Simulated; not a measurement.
# P2Eu2Au2, PBE: a self-consistent calculation at fixed positions

Program: an electronic-structure code (development build), plane waves with its own PAW datasets. The cell is strained, with displaced atoms. It was generated, and needn't be a real material.

## Input

Lengths are in Å, energies in eV and positions fractional. Keys for the starting density, mixing and convergence are left out.

```yaml
crystal:
  lattice:
    - [4.138799, -0.140683, -0.0561]
    - [-2.191234, 3.854654, 0.000984]
    - [-0.107414, -0.05984, 7.733617]
  atoms:
    - { symbol: P, position: [0.334573, 0.728827, 0.225663] }
    - { symbol: P, position: [0.632592, 0.318985, 0.772833] }
    - { symbol: Eu, position: [0.954598, 0.956604, 0.995663] }
    - { symbol: Eu, position: [0.961812, 0.949332, 0.493262] }
    - { symbol: Au, position: [0.404615, 0.759697, 0.752608] }
    - { symbol: Au, position: [0.671627, 0.31491, 0.229436] }
kpoints:
  mp_grid: { grid: [5, 5, 3], shift: [0.0, 0.5, 0.5] }
magnetization:
  spin_polarized: true
scf:
  occupations: { method: fermi_dirac, width: 0.0714 }
hamiltonian:
  pseudopotentials: { kind: paw }
  xc: pbe
basis:
  ecutwfc: 420
```

## Result

- Free energy: -45346.6988 eV per cell, -7557.7831 eV per atom (its zero depends on the PAW datasets)
- Energy extrapolated to zero smearing: -45346.6665 eV per cell
- Valence electrons: 82
- k-points at the start of the run: 38
- Spin: collinear
- Total spin moment of the cell: about 14.0 μB

Electrons near each atom are the smooth valence density's integral over a sphere (radii in Å: P 1.39, Eu 1.40, Au 1.40). The spheres may overlap, only waves up to 11 Å⁻¹ are summed, and the values aren't ionic charges. The spin moments are the program's own, from other spheres that don't overlap.

| Atom | Electrons | Spin moment, μB |
|---|---|---|
| P 1 | 5.01 | -0.03 |
| P 2 | 4.99 | -0.03 |
| Eu 3 | 15.00 | 6.56 |
| Eu 4 | 14.86 | 6.71 |
| Au 5 | 18.25 | 0.00 |
| Au 6 | 18.20 | 0.00 |

Long-wave Fourier components of the smooth valence density, as its integral over the cell times exp(-iG·r), in electrons:

| h k l | d, Å | Re | Im |
|---|---|---|---|
| 0 0 1 | 7.731 | 3.87 | -0.09 |
| 0 0 2 | 3.865 | -9.32 | -1.53 |
| 0 1 0 | 3.778 | 16.0 | 8.14 |
| 1 -1 0 | 3.730 | 2.83 | -1.50 |
| 1 0 0 | 3.527 | 1.20 | 9.70 |
| 0 1 -1 | 3.416 | 19.6 | -6.83 |
| 1 -1 -1 | 3.383 | 15.2 | -1.05 |
| 0 1 1 | 3.373 | -20.8 | 3.32 |
| 1 -1 1 | 3.337 | -18.1 | 0.52 |
| 1 0 -1 | 3.248 | -16.0 | 6.64 |
| 1 0 1 | 3.171 | 13.0 | -3.16 |
| 0 1 -2 | 2.724 | 23.4 | 1.73 |
| 1 -1 -2 | 2.708 | 33.7 | -3.38 |
| 0 1 2 | 2.680 | 18.3 | 5.93 |

This state isn't known to be the ground state.
